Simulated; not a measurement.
# Br2Nb, PBE: a self-consistent calculation at fixed positions

Program: an electronic-structure code (development build), plane waves with its own PAW datasets. The system is an isolated atom, molecule or cluster in a periodic box.

## Input

Lengths are in Å, energies in eV and positions fractional. Keys for the starting density, mixing and convergence are left out.

```yaml
crystal:
  lattice:
    - [13.607586, 0.0, 0.0]
    - [0.0, 13.607586, 0.0]
    - [0.0, 0.0, 13.607586]
  atoms:
    - { symbol: Br, position: [0.5, 0.5, 0.5] }
    - { symbol: Nb, position: [0.421092793, 0.429682272, 0.635152099], spin: 1 }
    - { symbol: Br, position: [0.561364082, 0.338918003, 0.683579588] }
kpoints:
  mp_grid: { grid: [1, 1, 1], shift: [0.0, 0.0, 0.0] }
magnetization:
  spin_polarized: true
scf:
  occupations: { method: fermi_dirac }
hamiltonian:
  pseudopotentials: { kind: paw }
  xc: pbe
basis:
  ecutwfc: 420
```

## Result

- Free energy: -10116.8486 eV per cell, -3372.2829 eV per atom (its zero depends on the PAW datasets)
- Energy extrapolated to zero smearing: -10116.7730 eV per cell
- Valence electrons: 27
- k-points at the start of the run: 1
- Spin: collinear
- Total spin moment of the cell: about 3.0 μB

Electrons near each atom are the smooth valence density's integral over a sphere (radii in Å: Br 1.40, Nb 1.40). The spheres may overlap, only waves up to 11 Å⁻¹ are summed, and the values aren't ionic charges. The spin moments are the program's own, from other spheres that don't overlap.

| Atom | Electrons | Spin moment, μB |
|---|---|---|
| Br 1 | 6.17 | -0.01 |
| Nb 2 | 11.35 | 1.46 |
| Br 3 | 6.14 | -0.01 |

Long-wave Fourier components of the smooth valence density, as its integral over the cell times exp(-iG·r), in electrons:

| h k l | d, Å | Re | Im |
|---|---|---|---|
| 0 0 1 | 13.608 | -17.7 | 15.4 |
| 0 1 0 | 13.608 | -21.5 | -11.0 |
| 1 0 0 | 13.608 | -24.0 | -3.22 |
| 0 1 1 | 9.622 | 23.8 | -5.56 |
| 0 1 -1 | 9.622 | 6.15 | 16.8 |
| 1 0 1 | 9.622 | 17.8 | -10.6 |
| 1 0 -1 | 9.622 | 14.0 | 16.1 |
| 1 1 0 | 9.622 | 18.8 | 13.3 |
| 1 -1 0 | 9.622 | 19.5 | -5.86 |
| 1 1 1 | 7.856 | -22.9 | 2.16 |
| 1 1 -1 | 7.856 | -2.57 | -17.3 |
| 1 -1 1 | 7.856 | -9.02 | 11.7 |
| 1 -1 -1 | 7.856 | -19.4 | -7.42 |
| 0 0 2 | 6.804 | 0.61 | -15.4 |

This state isn't known to be the ground state.
